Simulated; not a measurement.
# Sb4Ru2, r2SCAN: a self-consistent calculation at fixed positions

Program: an electronic-structure code (development build), plane waves with its own PAW datasets. The cell is a known structure type with other elements put in, at an estimated volume. It was generated, and needn't be a real material.

## Input

Lengths are in Å, energies in eV and positions fractional. Keys for the starting density, mixing and convergence are left out.

```yaml
crystal:
  lattice:
    - [5.865845, 0.0, 0.0]
    - [0.0, 6.60106, 0.0]
    - [0.0, 0.0, 3.171049]
  atoms:
    - { symbol: Sb, position: [0.18, 0.36, 0.0] }
    - { symbol: Sb, position: [0.82, 0.64, 0.0] }
    - { symbol: Sb, position: [0.68, 0.14, 0.5] }
    - { symbol: Sb, position: [0.32, 0.86, 0.5] }
    - { symbol: Ru, position: [0.0, 0.0, 0.0] }
    - { symbol: Ru, position: [0.5, 0.5, 0.5] }
kpoints:
  mp_grid: { grid: [3, 3, 6], shift: [0.5, 0.5, 0.0] }
magnetization:
  spin_polarized: false
scf:
  occupations: { method: fermi_dirac }
  lower_state_search: "off"
hamiltonian:
  pseudopotentials: { kind: paw }
  xc: r2scan
basis:
  ecutwfc: 500
```

## Result

- Free energy: -37779.4764 eV per cell, -6296.5794 eV per atom (its zero depends on the PAW datasets)
- Energy extrapolated to zero smearing: -37779.4685 eV per cell
- Valence electrons: 92
- k-points at the start of the run: 16
- Spin: not polarised

Electrons near each atom are the smooth valence density's integral over a sphere (radii in Å: Sb 1.40, Ru 1.40). The spheres may overlap, only waves up to 11 Å⁻¹ are summed, and the values aren't ionic charges.

| Atom | Electrons |
|---|---|
| Sb 1 | 13.30 |
| Sb 2 | 13.30 |
| Sb 3 | 13.30 |
| Sb 4 | 13.30 |
| Ru 5 | 15.42 |
| Ru 6 | 15.42 |

Long-wave Fourier components of the smooth valence density, as its integral over the cell times exp(-iG·r), in electrons:

| h k l | d, Å | Re | Im |
|---|---|---|---|
| 1 1 0 | 4.385 | 12.8 | 0.00 |
| 1 -1 0 | 4.385 | 12.8 | 0.00 |
| 0 2 0 | 3.300 | 13.8 | 0.00 |
| 2 0 0 | 2.933 | -3.24 | 0.00 |
| 1 2 0 | 2.877 | 30.3 | 0.00 |
| 1 -2 0 | 2.877 | -30.3 | 0.00 |
| 0 1 1 | 2.858 | -3.19 | 0.00 |
| 0 1 -1 | 2.858 | -3.19 | 0.00 |
| 1 0 1 | 2.789 | 32.5 | 0.00 |
| 1 0 -1 | 2.789 | 32.5 | 0.00 |
| 2 1 0 | 2.680 | -19.1 | 0.00 |
| 2 -1 0 | 2.680 | 19.1 | 0.00 |
| 1 1 1 | 2.570 | -21.5 | 0.00 |
| 1 1 -1 | 2.570 | -21.5 | 0.00 |

This state isn't known to be the ground state.
